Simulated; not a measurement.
# F2, PBE: a self-consistent calculation at fixed positions

Program: an electronic-structure code (development build), plane waves with its own PAW datasets. The system is an isolated atom, molecule or cluster in a periodic box.

## Input

Lengths are in Å, energies in eV and positions fractional. Keys for the starting density, mixing and convergence are left out.

```yaml
crystal:
  lattice:
    - [9.153344, 0.0, 0.0]
    - [0.0, 11.474622, 0.0]
    - [0.0, 0.0, 11.201]
  atoms:
    - { symbol: F, position: [0.905047, 0.898431, 0.574028] }
    - { symbol: F, position: [0.876903, 0.004992, 0.596752] }
kpoints:
  mp_grid: { grid: [1, 1, 1], shift: [0.0, 0.0, 0.0] }
magnetization:
  spin_polarized: false
scf:
  occupations: { method: fermi_dirac }
  lower_state_search: "off"
hamiltonian:
  pseudopotentials: { kind: paw }
  xc: pbe
basis:
  ecutwfc: 420
```

## Result

- Free energy: -1610.7334 eV per cell, -805.3667 eV per atom (its zero depends on the PAW datasets)
- Energy extrapolated to zero smearing: -1610.7334 eV per cell
- Valence electrons: 14
- k-points at the start of the run: 1
- Spin: not polarised

Electrons near each atom are the smooth valence density's integral over a sphere (radii in Å: F 0.96). The spheres may overlap, only waves up to 11 Å⁻¹ are summed, and the values aren't ionic charges.

| Atom | Electrons |
|---|---|
| F 1 | 6.90 |
| F 2 | 6.90 |

Long-wave Fourier components of the smooth valence density, as its integral over the cell times exp(-iG·r), in electrons:

| h k l | d, Å | Re | Im |
|---|---|---|---|
| 0 1 0 | 11.475 | 12.4 | 3.87 |
| 0 0 1 | 11.201 | -11.7 | 6.98 |
| 1 0 0 | 9.153 | 10.4 | 8.53 |
| 0 1 1 | 8.015 | -12.0 | 2.85 |
| 0 1 -1 | 8.015 | -8.65 | -9.64 |
| 1 1 0 | 7.156 | 7.08 | 10.7 |
| 1 -1 0 | 7.156 | 11.2 | 4.51 |
| 1 0 1 | 7.088 | -13.1 | -1.96 |
| 1 0 -1 | 7.088 | -4.47 | -12.3 |
| 1 1 1 | 6.030 | -11.1 | -5.39 |
| 1 1 -1 | 6.030 | -0.59 | -12.8 |
| 1 -1 1 | 6.030 | -12.0 | 1.88 |
| 1 -1 -1 | 6.030 | -6.94 | -9.09 |
| 0 2 0 | 5.737 | 8.31 | 5.76 |

This state isn't known to be the ground state.
